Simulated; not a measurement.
# GeO, r2SCAN: a self-consistent calculation at fixed positions

Program: an electronic-structure code (development build), plane waves with its own PAW datasets. The system is an isolated atom, molecule or cluster in a periodic box.

## Input

Lengths are in Å, energies in eV and positions fractional. Keys for the starting density, mixing and convergence are left out.

```yaml
crystal:
  lattice:
    - [12.350822, 0.0, 0.0]
    - [0.0, 12.350822, 0.0]
    - [0.0, 0.0, 12.350822]
  atoms:
    - { symbol: Ge, position: [0.5, 0.5, 0.417808446], spin: 0.5 }
    - { symbol: O, position: [0.5, 0.5, 0.582191554], spin: 0.5 }
kpoints:
  mp_grid: { grid: [1, 1, 1], shift: [0.0, 0.0, 0.0] }
magnetization:
  spin_polarized: true
scf:
  occupations: { method: gaussian, width: 0.1549 }
hamiltonian:
  pseudopotentials: { kind: paw }
  xc: r2scan
basis:
  ecutwfc: 500
total_charge: -1
```

## Result

- Free energy: -4869.5304 eV per cell, -2434.7652 eV per atom (its zero depends on the PAW datasets)
- Energy extrapolated to zero smearing: -4869.5267 eV per cell
- Valence electrons: 21
- k-points at the start of the run: 1 (the crystal's symmetry wasn't imposed)
- Spin: collinear
- Total spin moment of the cell: about 1.0 μB

Electrons near each atom are the smooth valence density's integral over a sphere (radii in Å: Ge 1.40, O 0.95). The spheres may overlap, only waves up to 11 Å⁻¹ are summed, and the values aren't ionic charges. The spin moments are the program's own, from other spheres that don't overlap.

| Atom | Electrons | Spin moment, μB |
|---|---|---|
| Ge 1 | 12.56 | 0.10 |
| O 2 | 5.41 | 0.17 |

Long-wave Fourier components of the smooth valence density, as its integral over the cell times exp(-iG·r), in electrons:

| h k l | d, Å | Re | Im |
|---|---|---|---|
| 0 0 1 | 12.351 | -17.6 | -3.69 |
| 0 1 0 | 12.351 | -20.3 | 0.00 |
| 1 0 0 | 12.351 | -20.3 | 0.00 |
| 0 1 1 | 8.733 | 17.0 | 3.52 |
| 0 1 -1 | 8.733 | 17.0 | -3.52 |
| 1 0 1 | 8.733 | 17.0 | 3.52 |
| 1 0 -1 | 8.733 | 17.0 | -3.52 |
| 1 1 0 | 8.733 | 19.8 | 0.00 |
| 1 -1 0 | 8.733 | 19.5 | 0.00 |
| 1 1 1 | 7.131 | -16.6 | -3.46 |
| 1 1 -1 | 7.131 | -16.6 | 3.46 |
| 1 -1 1 | 7.131 | -16.5 | -3.31 |
| 1 -1 -1 | 7.131 | -16.5 | 3.31 |
| 0 0 2 | 6.175 | 9.32 | 5.69 |

This state isn't known to be the ground state.
